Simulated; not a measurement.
# Co2GeO6Na7, a composed functional: a self-consistent calculation at fixed positions

Program: an electronic-structure code (development build), plane waves with its own PAW datasets. The cell is a known structure type with other elements put in, then strained and with its atoms displaced. It was generated, and needn't be a real material.

## Input

Lengths are in Å, energies in eV and positions fractional. Keys for the starting density, mixing and convergence are left out.

```yaml
crystal:
  lattice:
    - [-0.004296, 4.297298, 0.071709]
    - [5.492888, -2.153973, 0.056746]
    - [0.01398, -0.175829, -10.604525]
  atoms:
    - { symbol: Co, position: [0.585613, 0.166558, 0.765732] }
    - { symbol: Co, position: [0.421434, 0.839688, 0.241813] }
    - { symbol: Ge, position: [0.990475, 0.99885, 0.007947] }
    - { symbol: O, position: [0.689737, 0.362096, 0.613998] }
    - { symbol: O, position: [0.355674, 0.647735, 0.397588] }
    - { symbol: O, position: [0.323585, 0.621904, 0.112381] }
    - { symbol: O, position: [0.686531, 0.360746, 0.896592] }
    - { symbol: Na, position: [0.271938, 0.552215, 0.896818] }
    - { symbol: Na, position: [0.718903, 0.451286, 0.103696] }
    - { symbol: Na, position: [0.514246, 0.00807, 0.493883] }
    - { symbol: Na, position: [0.859409, 0.709774, 0.71735] }
    - { symbol: Na, position: [0.157578, 0.308336, 0.275944] }
    - { symbol: O, position: [0.425817, 0.843759, 0.729146] }
    - { symbol: O, position: [0.573315, 0.161782, 0.265798] }
    - { symbol: Na, position: [0.234894, 0.463811, 0.592016] }
    - { symbol: Na, position: [0.781042, 0.531118, 0.40645] }
kpoints:
  mp_grid: { grid: [5, 4, 2], shift: [0.0, 0.5, 0.0] }
magnetization:
  spin_polarized: false
scf:
  occupations: { method: methfessel_paxton, width: 0.0856 }
  lower_state_search: "off"
hamiltonian:
  pseudopotentials: { kind: paw }
  xc: { exchange: { pbe: 0.88, slater: 0.12 }, correlation: pbe }
basis:
  ecutwfc: 420
```

## Result

- Free energy: -28278.3965 eV per cell, -1767.3998 eV per atom (its zero depends on the PAW datasets)
- Energy extrapolated to zero smearing: -28278.3949 eV per cell
- Valence electrons: 147
- k-points at the start of the run: 20
- Spin: not polarised

Electrons near each atom are the smooth valence density's integral over a sphere (radii in Å: Co 1.39, Ge 1.40, O 0.95, Na 1.40). The spheres may overlap, only waves up to 11 Å⁻¹ are summed, and the values aren't ionic charges.

| Atom | Electrons |
|---|---|
| Co 1 | 17.44 |
| Co 2 | 17.28 |
| Ge 3 | 12.31 |
| O 4 | 5.60 |
| O 5 | 5.60 |
| O 6 | 5.57 |
| O 7 | 5.59 |
| Na 8 | 8.39 |
| Na 9 | 8.47 |
| Na 10 | 8.42 |
| Na 11 | 8.52 |
| Na 12 | 8.51 |
| O 13 | 5.60 |
| O 14 | 5.62 |
| Na 15 | 8.52 |
| Na 16 | 8.51 |

Long-wave Fourier components of the smooth valence density, as its integral over the cell times exp(-iG·r), in electrons:

| h k l | d, Å | Re | Im |
|---|---|---|---|
| 0 0 1 | 10.599 | 2.11 | -1.17 |
| 0 1 0 | 5.491 | -8.37 | -0.70 |
| 0 0 2 | 5.299 | -20.7 | -0.45 |
| 0 1 -1 | 4.907 | -5.12 | -0.95 |
| 0 1 1 | 4.845 | 16.8 | -1.32 |
| 1 -1 0 | 4.003 | -30.2 | 1.44 |
| 1 0 0 | 3.997 | -31.2 | 2.03 |
| 0 1 -2 | 3.843 | -12.5 | -0.56 |
| 1 0 -1 | 3.786 | 28.0 | -1.26 |
| 0 1 2 | 3.784 | -7.11 | 0.61 |
| 1 -1 -1 | 3.777 | -1.93 | 1.00 |
| 1 -1 1 | 3.714 | 27.9 | -1.68 |
| 1 0 1 | 3.696 | -2.39 | 1.69 |
| 0 0 3 | 3.533 | 5.52 | -1.38 |

This state isn't known to be the ground state.
